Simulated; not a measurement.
# YbGe, PBE: a self-consistent calculation at fixed positions

Program: an electronic-structure code (development build), plane waves with its own PAW datasets. The cell is a known structure type with other elements put in, at an estimated volume. It was generated, and needn't be a real material.

## Input

Lengths are in Å, energies in eV and positions fractional. Keys for the starting density, mixing and convergence are left out.

```yaml
crystal:
  lattice:
    - [0.0, 2.792281, 2.792281]
    - [2.792281, 0.0, 2.792281]
    - [2.792281, 2.792281, 0.0]
  atoms:
    - { symbol: Yb, position: [0.0, 0.0, 0.0] }
    - { symbol: Ge, position: [0.5, 0.5, 0.5] }
kpoints:
  mp_grid: { grid: [6, 6, 6], shift: [0.0, 0.0, 0.0] }
magnetization:
  spin_polarized: false
scf:
  occupations: { method: fermi_dirac }
  lower_state_search: "off"
hamiltonian:
  pseudopotentials: { kind: paw }
  xc: pbe
basis:
  ecutwfc: 420
```

## Result

- Free energy: -18090.5232 eV per cell, -9045.2616 eV per atom (its zero depends on the PAW datasets)
- Energy extrapolated to zero smearing: -18090.4550 eV per cell
- Valence electrons: 38
- k-points at the start of the run: 16
- Spin: not polarised

Electrons near each atom are the smooth valence density's integral over a sphere (radii in Å: Yb 1.40, Ge 1.40). The spheres may overlap, only waves up to 11 Å⁻¹ are summed, and the values aren't ionic charges.

| Atom | Electrons |
|---|---|
| Yb 1 | 22.13 |
| Ge 2 | 13.02 |

Long-wave Fourier components of the smooth valence density, as its integral over the cell times exp(-iG·r), in electrons:

| h k l | d, Å | Re | Im |
|---|---|---|---|
| 0 0 1 | 3.224 | 6.99 | 0.00 |
| 0 1 0 | 3.224 | 6.99 | 0.00 |
| 1 0 0 | 3.224 | 6.99 | 0.00 |
| 1 1 1 | 3.224 | 6.99 | 0.00 |
| 0 1 1 | 2.792 | 24.9 | 0.00 |
| 1 0 1 | 2.792 | 24.9 | 0.00 |
| 1 1 0 | 2.792 | 24.9 | 0.00 |
| 0 1 -1 | 1.974 | 18.9 | 0.00 |
| 1 0 -1 | 1.974 | 18.9 | 0.00 |
| 1 1 2 | 1.974 | 18.9 | 0.00 |
| 1 2 1 | 1.974 | 18.9 | 0.00 |
| 1 -1 0 | 1.974 | 18.9 | 0.00 |
| 2 1 1 | 1.974 | 18.9 | 0.00 |
| 0 1 2 | 1.684 | 3.33 | 0.00 |

This state isn't known to be the ground state.
